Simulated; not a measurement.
# Fe4Si2O8, a composed functional: a self-consistent calculation at fixed positions

Program: an electronic-structure code (development build), plane waves with its own PAW datasets. The cell matches entry 9005822 of the Crystallography Open Database, at 1.012 times its volume per atom.

## Input

Lengths are in Å, energies in eV and positions fractional. Keys for the starting density, mixing and convergence are left out.

```yaml
crystal:
  lattice:
    - [0.0, 4.135619, 4.135619]
    - [4.135619, 0.0, 4.135619]
    - [4.135619, 4.135619, 0.0]
  atoms:
    - { symbol: Fe, position: [0.625, 0.625, 0.625] }
    - { symbol: Fe, position: [0.125, 0.625, 0.625] }
    - { symbol: Fe, position: [0.625, 0.625, 0.125] }
    - { symbol: Fe, position: [0.625, 0.125, 0.625] }
    - { symbol: Si, position: [0.0, 0.0, 0.0] }
    - { symbol: Si, position: [0.25, 0.25, 0.25] }
    - { symbol: O, position: [0.3658, 0.3658, 0.3658] }
    - { symbol: O, position: [0.3474, 0.8842, 0.8842] }
    - { symbol: O, position: [0.3658, 0.3658, 0.9026] }
    - { symbol: O, position: [0.8842, 0.3474, 0.8842] }
    - { symbol: O, position: [0.9026, 0.3658, 0.3658] }
    - { symbol: O, position: [0.8842, 0.8842, 0.8842] }
    - { symbol: O, position: [0.3658, 0.9026, 0.3658] }
    - { symbol: O, position: [0.8842, 0.8842, 0.3474] }
kpoints:
  mp_grid: { grid: [4, 4, 4], shift: [0.0, 0.0, 0.0] }
magnetization:
  spin_polarized: false
scf:
  occupations: { method: fermi_dirac, width: 0.0319 }
  lower_state_search: "off"
hamiltonian:
  pseudopotentials: { kind: paw }
  xc: { exchange: r2scan, correlation: pbe }
basis:
  ecutwfc: 500
```

## Result

- Free energy: -23770.7594 eV per cell, -1697.9114 eV per atom (its zero depends on the PAW datasets)
- Energy extrapolated to zero smearing: -23770.7594 eV per cell
- Valence electrons: 120
- k-points at the start of the run: 8
- Spin: not polarised

Electrons near each atom are the smooth valence density's integral over a sphere (radii in Å: Fe 1.40, Si 1.40, O 0.95). The spheres may overlap, only waves up to 11 Å⁻¹ are summed, and the values aren't ionic charges.

| Atom | Electrons |
|---|---|
| Fe 1 | 15.48 |
| Fe 2 | 15.48 |
| Fe 3 | 15.48 |
| Fe 4 | 15.48 |
| Si 5 | 6.65 |
| Si 6 | 6.65 |
| O 7 | 5.84 |
| O 8 | 5.84 |
| O 9 | 5.84 |
| O 10 | 5.84 |
| O 11 | 5.84 |
| O 12 | 5.84 |
| O 13 | 5.84 |
| O 14 | 5.84 |

Long-wave Fourier components of the smooth valence density, as its integral over the cell times exp(-iG·r), in electrons:

| h k l | d, Å | Re | Im |
|---|---|---|---|
| 0 0 1 | 4.775 | -14.5 | 14.5 |
| 0 1 0 | 4.775 | -14.5 | 14.5 |
| 1 0 0 | 4.775 | -14.5 | 14.5 |
| 1 1 1 | 4.775 | -14.5 | -14.5 |
| 0 1 -1 | 2.924 | 2.05 | 0.00 |
| 1 0 -1 | 2.924 | 2.05 | 0.00 |
| 1 1 2 | 2.924 | 2.05 | 0.00 |
| 1 2 1 | 2.924 | 2.05 | 0.00 |
| 1 -1 0 | 2.924 | 2.05 | 0.00 |
| 2 1 1 | 2.924 | 2.05 | 0.00 |
| 0 1 2 | 2.494 | 15.5 | 15.5 |
| 0 2 1 | 2.494 | 15.5 | 15.5 |
| 1 0 2 | 2.494 | 15.5 | 15.5 |
| 1 1 -1 | 2.494 | 15.5 | -15.5 |

This state isn't known to be the ground state.
